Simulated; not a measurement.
# RuZr, r2SCAN: a self-consistent calculation at fixed positions

Program: an electronic-structure code (development build), plane waves with its own PAW datasets. The cell is a known structure type with other elements put in, then strained and with its atoms displaced. It was generated, and needn't be a real material.

## Input

Lengths are in Å, energies in eV and positions fractional. Keys for the starting density, mixing and convergence are left out.

```yaml
crystal:
  lattice:
    - [3.157435, -0.034291, 0.014599]
    - [-0.034291, 3.270966, -0.016659]
    - [0.014599, -0.016659, 3.132885]
  atoms:
    - { symbol: Ru, position: [0.489591, 0.497603, 0.50655] }
    - { symbol: Zr, position: [0.994744, 0.998105, 0.020049] }
kpoints:
  mp_grid: { grid: [6, 6, 6], shift: [0.5, 0.5, 0.0] }
magnetization:
  spin_polarized: false
scf:
  occupations: { method: cold, width: 0.2416 }
  lower_state_search: "off"
hamiltonian:
  pseudopotentials: { kind: paw }
  xc: r2scan
basis:
  ecutwfc: 500
```

## Result

- Free energy: -10087.0652 eV per cell, -5043.5326 eV per atom (its zero depends on the PAW datasets)
- Energy extrapolated to zero smearing: -10087.0688 eV per cell
- Valence electrons: 28
- k-points at the start of the run: 108
- Spin: not polarised

Electrons near each atom are the smooth valence density's integral over a sphere (radii in Å: Ru 1.40, Zr 1.40). The spheres may overlap, only waves up to 11 Å⁻¹ are summed, and the values aren't ionic charges.

| Atom | Electrons |
|---|---|
| Ru 1 | 15.41 |
| Zr 2 | 10.31 |

Long-wave Fourier components of the smooth valence density, as the integral over the cell of the density times exp(-iG·r), in electrons:

| h k l | d, Å | Re | Im |
|---|---|---|---|
| 0 1 0 | 3.270 | -3.94 | -0.08 |
| 1 0 0 | 3.157 | -3.85 | -0.46 |
| 0 0 1 | 3.133 | -3.90 | -0.38 |
| 1 -1 0 | 2.296 | 11.1 | 0.44 |
| 0 1 -1 | 2.274 | 10.9 | 0.94 |
| 0 1 1 | 2.251 | 10.8 | -0.62 |
| 1 1 0 | 2.248 | 10.7 | 0.73 |
| 1 0 1 | 2.234 | 10.7 | -0.19 |
| 1 0 -1 | 2.213 | 10.4 | 1.32 |
| 1 -1 1 | 1.864 | -2.32 | -0.33 |
| 1 -1 -1 | 1.840 | -2.26 | -0.06 |
| 1 1 -1 | 1.827 | -2.23 | -0.15 |
| 1 1 1 | 1.826 | -2.23 | -0.40 |
| 0 2 0 | 1.635 | 5.68 | 0.16 |

This state isn't known to be the ground state.
